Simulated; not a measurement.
# Li3LaBi2, LDA: a self-consistent calculation at fixed positions

Program: an electronic-structure code (development build), plane waves with its own PAW datasets. The cell is strained, with displaced atoms. It was generated, and needn't be a real material.

## Input

Lengths are in Å, energies in eV and positions fractional. Keys for the starting density, mixing and convergence are left out.

```yaml
crystal:
  lattice:
    - [4.837629, -0.006403, 0.000283]
    - [-2.42436, 4.174521, 0.013233]
    - [0.000453, 0.024779, 7.700852]
  atoms:
    - { symbol: Li, position: [0.327202, 0.646025, 0.636949] }
    - { symbol: Li, position: [0.664422, 0.344365, 0.346365] }
    - { symbol: Li, position: [0.9914, 0.999781, 0.511039] }
    - { symbol: La, position: [0.987352, 0.983976, 0.004486] }
    - { symbol: Bi, position: [0.334505, 0.661752, 0.260426] }
    - { symbol: Bi, position: [0.680634, 0.347017, 0.755268] }
kpoints:
  mp_grid: { grid: [4, 4, 3], shift: [0.0, 0.5, 0.0] }
magnetization:
  spin_polarized: false
scf:
  occupations: { method: gaussian, width: 0.1506 }
  lower_state_search: "off"
hamiltonian:
  pseudopotentials: { kind: paw }
  xc: lda
basis:
  ecutwfc: 420
```

## Result

- Free energy: -30857.3202 eV per cell, -5142.8867 eV per atom (its zero depends on the PAW datasets)
- Energy extrapolated to zero smearing: -30857.3196 eV per cell
- Valence electrons: 50
- k-points at the start of the run: 24
- Spin: not polarised

Electrons near each atom are the smooth valence density's integral over a sphere (radii in Å: Li 1.40, La 1.40, Bi 1.40). The spheres may overlap, only waves up to 11 Å⁻¹ are summed, and the values aren't ionic charges.

| Atom | Electrons |
|---|---|
| Li 1 | 2.64 |
| Li 2 | 2.64 |
| Li 3 | 2.43 |
| La 4 | 8.13 |
| Bi 5 | 13.01 |
| Bi 6 | 13.00 |

Long-wave Fourier components of the smooth valence density, as its integral over the cell times exp(-iG·r), in electrons:

| h k l | d, Å | Re | Im |
|---|---|---|---|
| 0 0 1 | 7.701 | 2.76 | -0.22 |
| 1 -1 0 | 4.190 | -3.84 | 0.20 |
| 1 0 0 | 4.180 | -3.73 | 1.02 |
| 0 1 0 | 4.171 | -5.96 | 0.88 |
| 0 0 2 | 3.850 | -13.3 | 1.26 |
| 1 -1 -1 | 3.685 | -9.43 | -0.93 |
| 1 0 1 | 3.679 | -9.52 | 2.28 |
| 0 1 1 | 3.678 | 18.4 | -0.82 |
| 1 -1 1 | 3.675 | 18.4 | -1.51 |
| 1 0 -1 | 3.669 | 18.9 | 0.39 |
| 0 1 -1 | 3.658 | -8.53 | 0.10 |
| 1 -1 -2 | 2.839 | 10.1 | 1.36 |
| 0 1 2 | 2.838 | 16.3 | -0.62 |
| 1 0 2 | 2.837 | 9.98 | -1.45 |

This state isn't known to be the ground state.
